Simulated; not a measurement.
# P16Sc16, a composed functional: a self-consistent calculation at fixed positions

Program: an electronic-structure code (development build), plane waves with its own PAW datasets. The cell is a crystal's, with a point defect. It was generated, and needn't be a real material. It carries a charge of +1 e.

## Input

Lengths are in Å, energies in eV and positions fractional. Keys for the starting density, mixing and convergence are left out.

```yaml
crystal:
  lattice:
    - [2.676181, -2.608183, 5.382766]
    - [-0.011353, -7.822758, -2.68481]
    - [10.577772, 2.604388, -2.629804]
  atoms:
    - { symbol: P, position: [0.346032, 0.613789, 0.163309] }
    - { symbol: P, position: [0.36946, 0.359215, 0.411015] }
    - { symbol: P, position: [0.400388, 0.099214, 0.650344] }
    - { symbol: P, position: [0.379448, 0.8478, 0.901052] }
    - { symbol: P, position: [0.884626, 0.97306, 0.788359] }
    - { symbol: P, position: [0.870379, 0.708708, 0.034093] }
    - { symbol: P, position: [0.872775, 0.476281, 0.271256] }
    - { symbol: P, position: [0.860825, 0.228831, 0.547183] }
    - { symbol: P, position: [0.113018, 0.783142, 0.470626] }
    - { symbol: P, position: [0.112804, 0.53586, 0.723665] }
    - { symbol: P, position: [0.116136, 0.286804, 0.971175] }
    - { symbol: P, position: [0.129811, 0.034456, 0.215443] }
    - { symbol: Sc, position: [0.636875, 0.150481, 0.093028] }
    - { symbol: P, position: [0.61126, 0.914467, 0.342308] }
    - { symbol: P, position: [0.613367, 0.643158, 0.599812] }
    - { symbol: P, position: [0.618126, 0.399507, 0.834155] }
    - { symbol: Sc, position: [0.007441, 0.005131, 0.00517] }
    - { symbol: Sc, position: [0.978574, 0.768679, 0.250895] }
    - { symbol: Sc, position: [0.001739, 0.499054, 0.491511] }
    - { symbol: Sc, position: [0.997425, 0.256628, 0.750961] }
    - { symbol: Sc, position: [0.512791, 0.363886, 0.617797] }
    - { symbol: Sc, position: [0.499434, 0.106538, 0.863949] }
    - { symbol: Sc, position: [0.50784, 0.869926, 0.112843] }
    - { symbol: Sc, position: [0.480809, 0.631776, 0.37012] }
    - { symbol: Sc, position: [0.756935, 0.182523, 0.315177] }
    - { symbol: Sc, position: [0.730104, 0.953848, 0.574743] }
    - { symbol: Sc, position: [0.728923, 0.694423, 0.810206] }
    - { symbol: Sc, position: [0.755505, 0.450114, 0.053862] }
    - { symbol: Sc, position: [0.243215, 0.562632, 0.931764] }
    - { symbol: Sc, position: [0.256646, 0.310103, 0.194256] }
    - { symbol: P, position: [0.241397, 0.062771, 0.44104] }
    - { symbol: Sc, position: [0.278518, 0.798209, 0.685346] }
kpoints:
  mp_grid: { grid: [3, 3, 2], shift: [0.0, 0.5, 0.5] }
magnetization:
  spin_polarized: false
scf:
  occupations: { method: cold, width: 0.0131 }
  lower_state_search: "off"
hamiltonian:
  pseudopotentials: { kind: paw }
  xc: { exchange: rpbe, correlation: lyp }
total_charge: 1
basis:
  ecutwfc: 420
```

## Result

- Free energy: -46456.5761 eV per cell, -1451.7680 eV per atom (its zero depends on the PAW datasets)
- Energy extrapolated to zero smearing: -46456.5760 eV per cell
- Valence electrons: 255
- k-points at the start of the run: 9
- Spin: not polarised

Electrons near each atom are the smooth valence density's integral over a sphere (radii in Å: P 1.39, Sc 1.40). The spheres may overlap, only waves up to 11 Å⁻¹ are summed, and the values aren't ionic charges.

| Atom | Electrons |
|---|---|
| P 1 | 4.67 |
| P 2 | 4.70 |
| P 3 | 4.81 |
| P 4 | 4.85 |
| P 5 | 4.68 |
| P 6 | 4.79 |
| P 7 | 4.65 |
| P 8 | 4.76 |
| P 9 | 4.63 |
| P 10 | 4.70 |
| P 11 | 4.70 |
| P 12 | 4.70 |
| Sc 13 | 9.89 |
| P 14 | 4.65 |
| P 15 | 4.78 |
| P 16 | 4.70 |
| Sc 17 | 9.71 |
| Sc 18 | 9.67 |
| Sc 19 | 9.59 |
| Sc 20 | 9.65 |
| Sc 21 | 9.84 |
| Sc 22 | 9.74 |
| Sc 23 | 9.73 |
| Sc 24 | 9.62 |
| Sc 25 | 9.63 |
| Sc 26 | 9.67 |
| Sc 27 | 9.65 |
| Sc 28 | 9.75 |
| Sc 29 | 9.61 |
| Sc 30 | 9.65 |
| P 31 | 4.03 |
| Sc 32 | 9.66 |

Long-wave Fourier components of the smooth valence density, as the integral over the cell of the density times exp(-iG·r), in electrons:

| h k l | d, Å | Re | Im |
|---|---|---|---|
| 0 0 1 | 11.011 | 9.88 | 0.94 |
| 0 1 0 | 8.118 | -0.49 | -1.47 |
| 0 1 -1 | 7.090 | 8.75 | -2.02 |
| 1 0 0 | 6.468 | -6.59 | 10.9 |
| 0 1 1 | 6.092 | 7.46 | -2.25 |
| 1 0 1 | 5.889 | 2.42 | -3.65 |
| 0 0 2 | 5.505 | -3.76 | -8.83 |
| 1 1 0 | 5.401 | 1.68 | 8.07 |
| 1 0 -1 | 5.310 | -1.87 | 2.45 |
| 0 1 -2 | 4.932 | 2.69 | 6.61 |
| 1 1 -1 | 4.861 | -10.0 | -1.88 |
| 1 1 1 | 4.837 | 2.87 | -5.81 |
| 1 -1 0 | 4.775 | -11.4 | 9.97 |
| 1 -1 1 | 4.700 | -0.27 | -5.96 |

This state isn't known to be the ground state.
